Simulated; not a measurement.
# Sr4Zn4Ge6, a composed functional: a self-consistent calculation at fixed positions

Program: an electronic-structure code (development build), plane waves with its own PAW datasets. The cell is a known structure type with other elements put in, then strained and with its atoms displaced. It was generated, and needn't be a real material.

## Input

Lengths are in Å, energies in eV and positions fractional. Keys for the starting density, mixing and convergence are left out.

```yaml
crystal:
  lattice:
    - [-0.010215, 4.27043, -0.001564]
    - [8.166206, -2.154582, -0.040456]
    - [-0.996457, 2.141209, -9.57935]
  atoms:
    - { symbol: Sr, position: [0.289698, 0.869574, 0.338014] }
    - { symbol: Sr, position: [0.683653, 0.121241, 0.674923] }
    - { symbol: Sr, position: [0.371813, 0.731691, 0.93185] }
    - { symbol: Sr, position: [0.650967, 0.294846, 0.02714] }
    - { symbol: Zn, position: [0.058973, 0.765255, 0.689516] }
    - { symbol: Zn, position: [0.969664, 0.234526, 0.315443] }
    - { symbol: Zn, position: [0.371084, 0.478697, 0.671424] }
    - { symbol: Zn, position: [0.596571, 0.526719, 0.383232] }
    - { symbol: Ge, position: [0.070553, 0.034088, 0.880385] }
    - { symbol: Ge, position: [0.904878, 0.958249, 0.125269] }
    - { symbol: Ge, position: [0.146908, 0.502189, 0.223468] }
    - { symbol: Ge, position: [0.840277, 0.503709, 0.803245] }
    - { symbol: Ge, position: [0.37402, 0.239696, 0.456629] }
    - { symbol: Ge, position: [0.620874, 0.77207, 0.54122] }
kpoints:
  mp_grid: { grid: [5, 3, 2], shift: [0.0, 0.5, 0.0] }
magnetization:
  spin_polarized: false
scf:
  occupations: { method: fermi_dirac }
  lower_state_search: "off"
hamiltonian:
  pseudopotentials: { kind: paw }
  xc: { exchange: r2scan, correlation: pbesol }
basis:
  ecutwfc: 500
```

## Result

- Free energy: -53423.7575 eV per cell, -3815.9827 eV per atom (its zero depends on the PAW datasets)
- Energy extrapolated to zero smearing: -53423.6370 eV per cell
- Valence electrons: 172
- k-points at the start of the run: 16
- Spin: not polarised

Electrons near each atom are the smooth valence density's integral over a sphere (radii in Å: Sr 1.40, Zn 1.40, Ge 1.40). The spheres may overlap, only waves up to 11 Å⁻¹ are summed, and the values aren't ionic charges.

| Atom | Electrons |
|---|---|
| Sr 1 | 8.12 |
| Sr 2 | 8.11 |
| Sr 3 | 8.07 |
| Sr 4 | 8.08 |
| Zn 5 | 11.35 |
| Zn 6 | 11.34 |
| Zn 7 | 11.29 |
| Zn 8 | 11.35 |
| Ge 9 | 13.02 |
| Ge 10 | 12.89 |
| Ge 11 | 12.95 |
| Ge 12 | 13.18 |
| Ge 13 | 13.02 |
| Ge 14 | 13.10 |

Long-wave Fourier components of the smooth valence density, as its integral over the cell times exp(-iG·r), in electrons:

| h k l | d, Å | Re | Im |
|---|---|---|---|
| 0 0 1 | 9.584 | -14.6 | 4.10 |
| 0 1 0 | 8.122 | -9.45 | 2.07 |
| 0 1 -1 | 6.519 | 27.6 | 0.55 |
| 0 1 1 | 5.917 | -2.00 | -2.00 |
| 0 0 2 | 4.792 | -14.4 | 9.49 |
| 0 1 -2 | 4.316 | 5.48 | 3.80 |
| 1 -1 1 | 4.063 | 7.95 | -3.31 |
| 0 2 0 | 4.061 | 8.66 | 2.97 |
| 1 0 0 | 4.053 | 8.29 | -1.11 |
| 1 -1 0 | 4.021 | 16.7 | 2.66 |
| 1 0 1 | 4.013 | 22.1 | 0.51 |
| 0 1 2 | 3.961 | 31.9 | -5.83 |
| 0 2 -1 | 3.878 | 16.6 | 0.49 |
| 0 2 1 | 3.614 | 35.0 | 2.24 |

This state isn't known to be the ground state.
